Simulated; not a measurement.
# Nd2Pt2P2, a composed functional: a self-consistent calculation at fixed positions

Program: an electronic-structure code (development build), plane waves with its own PAW datasets. The cell is a known structure type with other elements put in, at an estimated volume. It was generated, and needn't be a real material.

## Input

Lengths are in Å, energies in eV and positions fractional. Keys for the starting density, mixing and convergence are left out.

```yaml
crystal:
  lattice:
    - [2.110658, 3.655764, 0.0]
    - [-2.110658, 3.655764, 0.0]
    - [0.0, 0.0, 7.680869]
  atoms:
    - { symbol: Nd, position: [0.0, 0.0, 0.5] }
    - { symbol: Nd, position: [0.0, 0.0, 0.0] }
    - { symbol: Pt, position: [0.6667, 0.6666, 0.75] }
    - { symbol: Pt, position: [0.3334, 0.3333, 0.25] }
    - { symbol: P, position: [0.3333, 0.3334, 0.75] }
    - { symbol: P, position: [0.6666, 0.6667, 0.25] }
kpoints:
  mp_grid: { grid: [5, 5, 3], shift: [0.0, 0.0, 0.0] }
magnetization:
  spin_polarized: false
scf:
  occupations: { method: fermi_dirac, width: 0.0327 }
  lower_state_search: "off"
hamiltonian:
  pseudopotentials: { kind: paw }
  xc: { exchange: { pbe: 0.3, rpbe: 0.7 }, correlation: lda }
basis:
  ecutwfc: 420
```

## Result

- Free energy: -41611.7514 eV per cell, -6935.2919 eV per atom (its zero depends on the PAW datasets)
- Energy extrapolated to zero smearing: -41611.6726 eV per cell
- Valence electrons: 74
- k-points at the start of the run: 18
- Spin: not polarised

Electrons near each atom are the smooth valence density's integral over a sphere (radii in Å: Nd 1.40, Pt 1.40, P 1.39). The spheres may overlap, only waves up to 11 Å⁻¹ are summed, and the values aren't ionic charges.

| Atom | Electrons |
|---|---|
| Nd 1 | 11.60 |
| Nd 2 | 11.60 |
| Pt 3 | 17.24 |
| Pt 4 | 17.24 |
| P 5 | 4.89 |
| P 6 | 4.89 |

Long-wave Fourier components of the smooth valence density, as the integral over the cell of the density times exp(-iG·r), in electrons:

| h k l | d, Å | Re | Im |
|---|---|---|---|
| 0 0 2 | 3.840 | -14.6 | 0.00 |
| 0 1 0 | 3.656 | 0.94 | 0.00 |
| 1 0 0 | 3.656 | 0.94 | 0.00 |
| 1 1 0 | 3.656 | 0.95 | 0.00 |
| 0 1 1 | 3.301 | -16.7 | -0.01 |
| 0 1 -1 | 3.301 | 16.7 | 0.01 |
| 1 0 1 | 3.301 | -16.7 | 0.01 |
| 1 0 -1 | 3.301 | 16.7 | -0.01 |
| 1 1 1 | 3.301 | 16.7 | 0.00 |
| 1 1 -1 | 3.301 | -16.7 | 0.00 |
| 0 1 2 | 2.648 | 22.0 | 0.00 |
| 0 1 -2 | 2.648 | 22.0 | 0.00 |
| 1 0 2 | 2.648 | 22.0 | 0.00 |
| 1 0 -2 | 2.648 | 22.0 | 0.00 |

A later search on this cell and these settings reached a state 1.8 meV per atom lower, so the state above isn't the ground state. Spin polarisation was switched off, and a magnetic state may lie much lower.
